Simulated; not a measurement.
# Si4Ta4Pr2B2, PBE +U: a self-consistent calculation at fixed positions

Program: an electronic-structure code (development build), plane waves with its own PAW datasets. The cell is a known structure type with other elements put in, at an estimated volume. It was generated, and needn't be a real material.

## Input

Lengths are in Å, energies in eV and positions fractional. Keys for the starting density, mixing and convergence are left out.

```yaml
crystal:
  lattice:
    - [8.38836887, 0.0, 0.0]
    - [0.0, 4.19418443, 0.0]
    - [0.0, 0.0, 5.38399062]
  atoms:
    - { symbol: Si, position: [0.25, 0.5, 0.2788] }
    - { symbol: Si, position: [0.75, 0.5, 0.2788] }
    - { symbol: Si, position: [0.25, 0.5, 0.7212] }
    - { symbol: Si, position: [0.75, 0.5, 0.7212] }
    - { symbol: Ta, position: [0.0, 0.5, 0.0] }
    - { symbol: Ta, position: [0.5, 0.5, 0.0] }
    - { symbol: Ta, position: [0.25, 0.0, 0.0] }
    - { symbol: Ta, position: [0.75, 0.0, 0.0] }
    - { symbol: Pr, position: [0.0, 0.0, 0.5] }
    - { symbol: Pr, position: [0.5, 0.0, 0.5] }
    - { symbol: B, position: [0.0, 0.0, 0.0] }
    - { symbol: B, position: [0.5, 0.0, 0.0] }
kpoints:
  mp_grid: { grid: [2, 4, 4], shift: [0.5, 0.0, 0.5] }
magnetization:
  spin_polarized: true
scf:
  occupations: { method: gaussian, width: 0.0273 }
hamiltonian:
  pseudopotentials: { kind: paw }
  xc: pbe
  hubbard:
    projectors: all-electron-ortho-atomic
    sites: [{ species: Pr, l: f, u_eff: 4.84 }]
basis:
  ecutwfc: 420
```

## Result

- Free energy: -56456.0489 eV per cell, -4704.6707 eV per atom (its zero depends on the PAW datasets)
- Energy extrapolated to zero smearing: -56456.0479 eV per cell
- Valence electrons: 100
- k-points at the start of the run: 6
- Spin: collinear
- Total spin moment of the cell: about 4.3 μB

Electrons near each atom are the smooth valence density's integral over a sphere (radii in Å: Si 1.40, Ta 1.40, Pr 1.40, B 1.15). The spheres may overlap, only waves up to 11 Å⁻¹ are summed, and the values aren't ionic charges. The spin moments are the program's own, from other spheres that don't overlap.

| Atom | Electrons | Spin moment, μB |
|---|---|---|
| Si 1 | 3.81 | 0.00 |
| Si 2 | 3.81 | 0.00 |
| Si 3 | 3.81 | 0.00 |
| Si 4 | 3.81 | 0.00 |
| Ta 5 | 11.78 | 0.04 |
| Ta 6 | 11.78 | 0.04 |
| Ta 7 | 11.78 | -0.02 |
| Ta 8 | 11.78 | -0.02 |
| Pr 9 | 10.48 | 1.95 |
| Pr 10 | 10.48 | 1.95 |
| B 11 | 3.53 | 0.01 |
| B 12 | 3.53 | 0.01 |

Long-wave Fourier components of the smooth valence density, as its integral over the cell times exp(-iG·r), in electrons:

| h k l | d, Å | Re | Im |
|---|---|---|---|
| 0 0 1 | 5.384 | 25.0 | 0.00 |
| 2 0 0 | 4.194 | 12.0 | 0.00 |
| 0 1 0 | 4.194 | 12.0 | 0.00 |
| 2 0 1 | 3.309 | -8.31 | 0.00 |
| 2 0 -1 | 3.309 | -8.31 | 0.00 |
| 0 1 1 | 3.309 | -8.31 | 0.00 |
| 0 1 -1 | 3.309 | -8.31 | 0.00 |
| 2 1 0 | 2.966 | -7.82 | 0.00 |
| 2 -1 0 | 2.966 | -7.82 | 0.00 |
| 0 0 2 | 2.692 | 32.0 | 0.00 |
| 2 1 1 | 2.598 | -28.7 | 0.00 |
| 2 1 -1 | 2.598 | -28.7 | 0.00 |
| 2 -1 1 | 2.598 | -28.7 | 0.00 |
| 2 -1 -1 | 2.598 | -28.7 | 0.00 |

This state isn't known to be the ground state. An open f shell has many self-consistent states, and a run often ends in a higher one.
